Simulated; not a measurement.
# O4Cu2Ag2, PBE with spin-orbit coupling: a self-consistent calculation at fixed positions

Program: an electronic-structure code (development build), plane waves with its own PAW datasets. The cell is strained, with displaced atoms. It was generated, and needn't be a real material.

## Input

Lengths are in Å, energies in eV and positions fractional. Keys for the starting density, mixing and convergence are left out.

```yaml
crystal:
  lattice:
    - [6.049835, -0.000107, -0.000664]
    - [-5.1e-05, 2.892308, -0.000198]
    - [-1.94853, -0.000374, 5.956133]
  atoms:
    - { symbol: O, position: [0.294431, 0.538542, 0.351063] }
    - { symbol: O, position: [0.69806, 0.016537, 0.144048] }
    - { symbol: O, position: [0.686381, 0.458572, 0.622352] }
    - { symbol: O, position: [0.303727, 0.009902, 0.863999] }
    - { symbol: Cu, position: [0.502418, 0.985908, 0.503431] }
    - { symbol: Cu, position: [0.501285, 0.497112, 0.994606] }
    - { symbol: Ag, position: [0.013111, 0.989491, 0.005027] }
    - { symbol: Ag, position: [0.002074, 0.53317, 0.492871] }
kpoints:
  mp_grid: { grid: [3, 6, 3], shift: [0.0, 0.5, 0.5] }
magnetization:
  noncollinear: true
  spin_orbit: true
scf:
  occupations: { method: fermi_dirac }
hamiltonian:
  pseudopotentials: { kind: paw_fr }
  xc: pbe
basis:
  ecutwfc: 420
```

## Result

- Free energy: -30699.0529 eV per cell, -3837.3816 eV per atom (its zero depends on the PAW datasets)
- Energy extrapolated to zero smearing: -30699.0070 eV per cell
- Valence electrons: 100
- k-points at the start of the run: 27
- Spin: spinor wavefunctions, with every site's spin moment under 0.01 μB

Electrons near each atom are the smooth valence density's integral over a sphere (radii in Å: O 0.95, Cu 1.40, Ag 1.40). The spheres may overlap, only waves up to 11 Å⁻¹ are summed, and the values aren't ionic charges.

| Atom | Electrons |
|---|---|
| O 1 | 5.54 |
| O 2 | 5.53 |
| O 3 | 5.60 |
| O 4 | 5.56 |
| Cu 5 | 19.45 |
| Cu 6 | 19.26 |
| Ag 7 | 17.88 |
| Ag 8 | 17.87 |

Long-wave Fourier components of the smooth valence density, as the integral over the cell of the density times exp(-iG·r), in electrons:

| h k l | d, Å | Re | Im |
|---|---|---|---|
| 0 0 1 | 5.956 | -0.21 | -1.12 |
| 1 0 0 | 5.750 | -8.61 | -1.39 |
| 1 0 -1 | 4.983 | -0.06 | 0.49 |
| 1 0 1 | 3.613 | 0.25 | -3.86 |
| 1 0 -2 | 3.062 | -19.0 | -0.38 |
| 0 0 2 | 2.978 | 50.8 | 0.57 |
| 2 0 -1 | 2.977 | 0.02 | -1.32 |
| 0 1 0 | 2.892 | 0.42 | 3.53 |
| 2 0 0 | 2.875 | 39.1 | -3.72 |
| 0 1 -1 | 2.602 | 3.97 | -3.54 |
| 0 1 1 | 2.602 | 6.88 | -2.99 |
| 1 -1 0 | 2.584 | -1.87 | -2.99 |
| 1 1 0 | 2.584 | 2.30 | 1.91 |
| 1 1 -1 | 2.502 | 32.9 | -1.19 |

This state isn't known to be the ground state.
